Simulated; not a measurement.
# TiO2, BLYP: a self-consistent calculation at fixed positions

Program: an electronic-structure code (development build), plane waves with its own PAW datasets. The cell is a known structure type with other elements put in, then strained and with its atoms displaced. It was generated, and needn't be a real material.

## Input

Lengths are in Å, energies in eV and positions fractional. Keys for the starting density, mixing and convergence are left out.

```yaml
crystal:
  lattice:
    - [0.002025, 2.423136, 2.446668]
    - [2.403661, -0.012881, 2.461573]
    - [2.415538, 2.449919, -0.024758]
  atoms:
    - { symbol: Ti, position: [0.019705, 0.957568, 0.984202] }
    - { symbol: O, position: [0.270189, 0.19357, 0.298649] }
    - { symbol: O, position: [0.788477, 0.836346, 0.615409] }
kpoints:
  mp_grid: { grid: [6, 6, 6], shift: [0.0, 0.5, 0.5] }
magnetization:
  spin_polarized: false
scf:
  occupations: { method: methfessel_paxton, width: 0.1008 }
  lower_state_search: "off"
hamiltonian:
  pseudopotentials: { kind: paw }
  xc: blyp
basis:
  ecutwfc: 420
```

## Result

- Free energy: -3646.6476 eV per cell, -1215.5492 eV per atom (its zero depends on the PAW datasets)
- Energy extrapolated to zero smearing: -3646.6476 eV per cell
- Valence electrons: 24
- k-points at the start of the run: 108
- Spin: not polarised

Electrons near each atom are the smooth valence density's integral over a sphere (radii in Å: Ti 1.40, O 0.95). The spheres may overlap, only waves up to 11 Å⁻¹ are summed, and the values aren't ionic charges.

| Atom | Electrons |
|---|---|
| Ti 1 | 11.65 |
| O 2 | 5.76 |
| O 3 | 5.79 |

Long-wave Fourier components of the smooth valence density, as its integral over the cell times exp(-iG·r), in electrons:

| h k l | d, Å | Re | Im |
|---|---|---|---|
| 0 0 1 | 2.841 | 2.27 | -0.59 |
| 0 1 0 | 2.822 | 10.4 | 1.45 |
| 1 1 1 | 2.803 | 7.21 | 1.62 |
| 1 0 0 | 2.800 | 7.24 | -0.94 |
| 1 1 0 | 2.466 | -0.56 | 2.78 |
| 1 0 1 | 2.443 | -0.70 | -0.74 |
| 0 1 1 | 2.409 | -1.90 | 0.81 |
| 0 1 -1 | 1.750 | 6.34 | -0.28 |
| 1 0 -1 | 1.727 | 7.24 | -2.58 |
| 2 1 1 | 1.722 | 8.62 | -0.47 |
| 1 1 2 | 1.720 | 7.29 | 2.29 |
| 1 2 1 | 1.720 | 7.87 | 1.45 |
| 1 -1 0 | 1.710 | 7.99 | -1.88 |
| 1 1 -1 | 1.492 | 5.61 | -1.51 |

This state isn't known to be the ground state.
